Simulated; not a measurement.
# Bi4F12, a composed functional: a self-consistent calculation at fixed positions

Program: an electronic-structure code (development build), plane waves with its own PAW datasets. The cell is disordered. It was generated, and needn't be a real material.

## Input

Lengths are in Å, energies in eV and positions fractional. Keys for the starting density, mixing and convergence are left out.

```yaml
crystal:
  lattice:
    - [6.139789, -0.51328, -0.86413]
    - [-0.189212, 7.027916, 1.906189]
    - [0.698056, 0.257326, 5.809336]
  atoms:
    - { symbol: Bi, position: [0.632372, 0.515792, 0.212913] }
    - { symbol: Bi, position: [0.979802, 0.907985, 0.312823] }
    - { symbol: Bi, position: [0.348362, 0.191798, 0.821143] }
    - { symbol: Bi, position: [0.88276, 0.406545, 0.760921] }
    - { symbol: F, position: [0.374701, 0.076101, 0.421202] }
    - { symbol: F, position: [0.943325, 0.962399, 0.78449] }
    - { symbol: F, position: [0.397719, 0.792425, 0.942833] }
    - { symbol: F, position: [0.673569, 0.96925, 0.965908] }
    - { symbol: F, position: [0.5137, 0.601642, 0.611612] }
    - { symbol: F, position: [0.683422, 0.158639, 0.517162] }
    - { symbol: F, position: [0.056508, 0.346627, 0.253657] }
    - { symbol: F, position: [0.425994, 0.902133, 0.222396] }
    - { symbol: F, position: [0.284165, 0.528971, 0.906589] }
    - { symbol: F, position: [0.0691, 0.695038, 0.964018] }
    - { symbol: F, position: [0.159757, 0.575096, 0.376569] }
    - { symbol: F, position: [0.59801, 0.868147, 0.652872] }
kpoints:
  mp_grid: { grid: [3, 3, 3], shift: [0.5, 0.5, 0.0] }
magnetization:
  spin_polarized: false
scf:
  occupations: { method: fermi_dirac }
  lower_state_search: "off"
hamiltonian:
  pseudopotentials: { kind: paw }
  xc: { exchange: { pbe: 0.72, rpw86: 0.28 }, correlation: pbe }
basis:
  ecutwfc: 420
```

## Result

- Free energy: -59381.5854 eV per cell, -3711.3491 eV per atom (its zero depends on the PAW datasets)
- Energy extrapolated to zero smearing: -59381.3803 eV per cell
- Valence electrons: 144
- k-points at the start of the run: 14
- Spin: not polarised

Electrons near each atom are the smooth valence density's integral over a sphere (radii in Å: Bi 1.40, F 0.96). The spheres may overlap, only waves up to 11 Å⁻¹ are summed, and the values aren't ionic charges.

| Atom | Electrons |
|---|---|
| Bi 1 | 12.34 |
| Bi 2 | 12.26 |
| Bi 3 | 12.32 |
| Bi 4 | 12.40 |
| F 5 | 6.54 |
| F 6 | 6.53 |
| F 7 | 6.49 |
| F 8 | 6.55 |
| F 9 | 6.52 |
| F 10 | 6.55 |
| F 11 | 6.54 |
| F 12 | 6.51 |
| F 13 | 6.55 |
| F 14 | 6.51 |
| F 15 | 6.54 |
| F 16 | 6.46 |

Long-wave Fourier components of the smooth valence density, as its integral over the cell times exp(-iG·r), in electrons:

| h k l | d, Å | Re | Im |
|---|---|---|---|
| 0 1 0 | 6.882 | 2.31 | 7.76 |
| 1 0 0 | 6.158 | -7.13 | -1.36 |
| 0 0 1 | 5.588 | 5.02 | 4.83 |
| 0 1 1 | 5.156 | 4.44 | 9.06 |
| 1 -1 0 | 4.949 | -8.54 | 4.57 |
| 1 1 0 | 4.298 | -4.54 | 0.45 |
| 1 0 1 | 4.179 | -2.18 | -13.5 |
| 1 -1 -1 | 4.136 | 6.11 | 5.84 |
| 1 0 -1 | 4.098 | 4.88 | -2.30 |
| 0 1 -1 | 3.816 | -11.7 | 6.90 |
| 1 1 1 | 3.793 | -5.71 | -4.79 |
| 0 2 0 | 3.441 | 21.0 | 6.90 |
| 0 2 1 | 3.421 | 1.77 | -1.65 |
| 1 -1 1 | 3.385 | -9.31 | 1.31 |

This state isn't known to be the ground state.
